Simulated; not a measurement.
# ReO6MgSr2, PBE: a self-consistent calculation at fixed positions

Program: an electronic-structure code (development build), plane waves with its own PAW datasets. The cell is a slab in vacuum. It was generated, and needn't be a real material.

## Input

Lengths are in Å, energies in eV and positions fractional. Keys for the starting density, mixing and convergence are left out.

```yaml
crystal:
  lattice:
    - [5.583804, 0.0, 0.0]
    - [-0.118651, -5.535243, 0.0]
    - [0.0, 0.0, 19.18115989]
  atoms:
    - { symbol: Re, position: [0.368435, 0.610849, 0.55552199] }
    - { symbol: O, position: [0.604821, 0.872974, 0.54973944] }
    - { symbol: O, position: [0.12237, 0.874007, 0.55685683] }
    - { symbol: O, position: [0.131222, 0.388458, 0.55260651] }
    - { symbol: O, position: [0.611182, 0.383063, 0.54889027] }
    - { symbol: Mg, position: [0.839199, 0.130958, 0.5476694] }
    - { symbol: O, position: [0.396933, 0.615743, 0.44937713] }
    - { symbol: O, position: [0.862772, 0.136995, 0.44716705] }
    - { symbol: Sr, position: [0.370217, 0.113893, 0.45233731] }
    - { symbol: Sr, position: [0.888904, 0.608059, 0.44314317] }
kpoints:
  mp_grid: { grid: [3, 3, 1], shift: [0.5, 0.5, 0.0] }
magnetization:
  spin_polarized: false
scf:
  occupations: { method: fermi_dirac, width: 0.0662 }
  lower_state_search: "off"
hamiltonian:
  pseudopotentials: { kind: paw }
  xc: pbe
efield:
  axis: 3
  dipole_correction: true
  amplitude: -0.283
basis:
  ecutwfc: 420
```

## Result

- Free energy: -23289.3907 eV per cell, -2328.9391 eV per atom (its zero depends on the PAW datasets)
- Energy extrapolated to zero smearing: -23289.3337 eV per cell
- Valence electrons: 81
- k-points at the start of the run: 5
- Spin: not polarised

Electrons near each atom are the smooth valence density's integral over a sphere (radii in Å: Re 1.40, O 0.95, Mg 1.40, Sr 1.40). The spheres may overlap, only waves up to 11 Å⁻¹ are summed, and the values aren't ionic charges.

| Atom | Electrons |
|---|---|
| Re 1 | 14.37 |
| O 2 | 5.70 |
| O 3 | 5.60 |
| O 4 | 5.75 |
| O 5 | 5.75 |
| Mg 6 | 9.96 |
| O 7 | 5.58 |
| O 8 | 5.58 |
| Sr 9 | 8.00 |
| Sr 10 | 7.97 |

Long-wave Fourier components of the smooth valence density, as its integral over the cell times exp(-iG·r), in electrons:

| h k l | d, Å | Re | Im |
|---|---|---|---|
| 0 0 1 | 19.181 | -75.7 | 5.68 |
| 0 0 2 | 9.591 | 61.0 | -10.6 |
| 0 0 3 | 6.394 | -40.2 | 14.1 |
| 1 0 0 | 5.582 | -4.60 | -2.08 |
| 0 1 0 | 5.535 | -4.37 | 1.16 |
| 1 0 1 | 5.360 | 6.24 | 0.08 |
| 1 0 -1 | 5.360 | 2.53 | 3.52 |
| 0 1 1 | 5.318 | 2.69 | -1.81 |
| 0 1 -1 | 5.318 | 5.13 | 0.15 |
| 1 0 2 | 4.825 | -6.90 | 1.91 |
| 1 0 -2 | 4.825 | -0.71 | -4.04 |
| 0 0 4 | 4.795 | 17.3 | -15.7 |
| 0 1 2 | 4.794 | -0.60 | 1.68 |
| 0 1 -2 | 4.794 | -4.73 | -1.73 |

This state isn't known to be the ground state.
